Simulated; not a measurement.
# F12Sb2Mn, PBE: a self-consistent calculation at fixed positions

Program: an electronic-structure code (development build), plane waves with its own PAW datasets. The cell is strained, with displaced atoms. It was generated, and needn't be a real material.

## Input

Lengths are in Å, energies in eV and positions fractional. Keys for the starting density, mixing and convergence are left out.

```yaml
crystal:
  lattice:
    - [5.329568, -0.119328, -0.099334]
    - [2.522676, 4.985064, 0.004681]
    - [-0.092119, 2.850929, 8.640175]
  atoms:
    - { symbol: F, position: [0.994957, 0.194542, 0.552508] }
    - { symbol: F, position: [0.01687, 0.776934, 0.422125] }
    - { symbol: F, position: [0.985414, 0.216469, 0.886993] }
    - { symbol: F, position: [0.044927, 0.736736, 0.154906] }
    - { symbol: Sb, position: [0.228915, 0.014108, 0.762137] }
    - { symbol: Sb, position: [0.737243, 0.04252, 0.243053] }
    - { symbol: F, position: [0.522929, 0.787648, 0.911702] }
    - { symbol: F, position: [0.509393, 0.2157, 0.061074] }
    - { symbol: Mn, position: [0.497443, 0.491311, 0.494069] }
    - { symbol: F, position: [0.467802, 0.782757, 0.630008] }
    - { symbol: F, position: [0.533556, 0.258373, 0.345752] }
    - { symbol: F, position: [0.025962, 0.782163, 0.759165] }
    - { symbol: F, position: [0.946658, 0.261686, 0.198436] }
    - { symbol: F, position: [0.431846, 0.262357, 0.684456] }
    - { symbol: F, position: [0.532477, 0.8332, 0.296479] }
kpoints:
  mp_grid: { grid: [4, 4, 2], shift: [0.0, 0.0, 0.0] }
magnetization:
  spin_polarized: false
scf:
  occupations: { method: fermi_dirac, width: 0.0221 }
  lower_state_search: "off"
hamiltonian:
  pseudopotentials: { kind: paw }
  xc: pbe
basis:
  ecutwfc: 420
```

## Result

- Free energy: -26562.1909 eV per cell, -1770.8127 eV per atom (its zero depends on the PAW datasets)
- Energy extrapolated to zero smearing: -26562.1640 eV per cell
- Valence electrons: 129
- k-points at the start of the run: 20
- Spin: not polarised

Electrons near each atom are the smooth valence density's integral over a sphere (radii in Å: F 0.96, Sb 1.40, Mn 1.40). The spheres may overlap, only waves up to 11 Å⁻¹ are summed, and the values aren't ionic charges.

| Atom | Electrons |
|---|---|
| F 1 | 6.69 |
| F 2 | 6.73 |
| F 3 | 6.64 |
| F 4 | 6.62 |
| Sb 5 | 13.85 |
| Sb 6 | 14.58 |
| F 7 | 6.77 |
| F 8 | 6.79 |
| Mn 9 | 13.88 |
| F 10 | 6.68 |
| F 11 | 6.85 |
| F 12 | 6.65 |
| F 13 | 6.68 |
| F 14 | 6.68 |
| F 15 | 6.74 |

Long-wave Fourier components of the smooth valence density, as the integral over the cell of the density times exp(-iG·r), in electrons:

| h k l | d, Å | Re | Im |
|---|---|---|---|
| 0 0 1 | 8.607 | -14.2 | -2.33 |
| 0 1 1 | 4.896 | 8.07 | -0.45 |
| 0 1 0 | 4.771 | 21.2 | -5.11 |
| 1 0 0 | 4.734 | -11.2 | -0.76 |
| 1 1 0 | 4.569 | 17.8 | 2.29 |
| 1 0 -1 | 4.499 | -15.9 | 0.53 |
| 0 0 2 | 4.304 | -18.4 | -0.22 |
| 1 1 1 | 4.287 | 13.9 | -4.23 |
| 0 1 2 | 3.878 | -36.6 | -0.26 |
| 1 0 1 | 3.869 | 37.2 | 3.71 |
| 1 1 -1 | 3.823 | -40.7 | -1.64 |
| 0 1 -1 | 3.698 | 15.3 | -4.16 |
| 1 0 -2 | 3.509 | -7.94 | 1.90 |
| 1 1 2 | 3.373 | 15.3 | -3.98 |

This state isn't known to be the ground state. Spin polarisation was switched off, and a magnetic state may lie much lower.
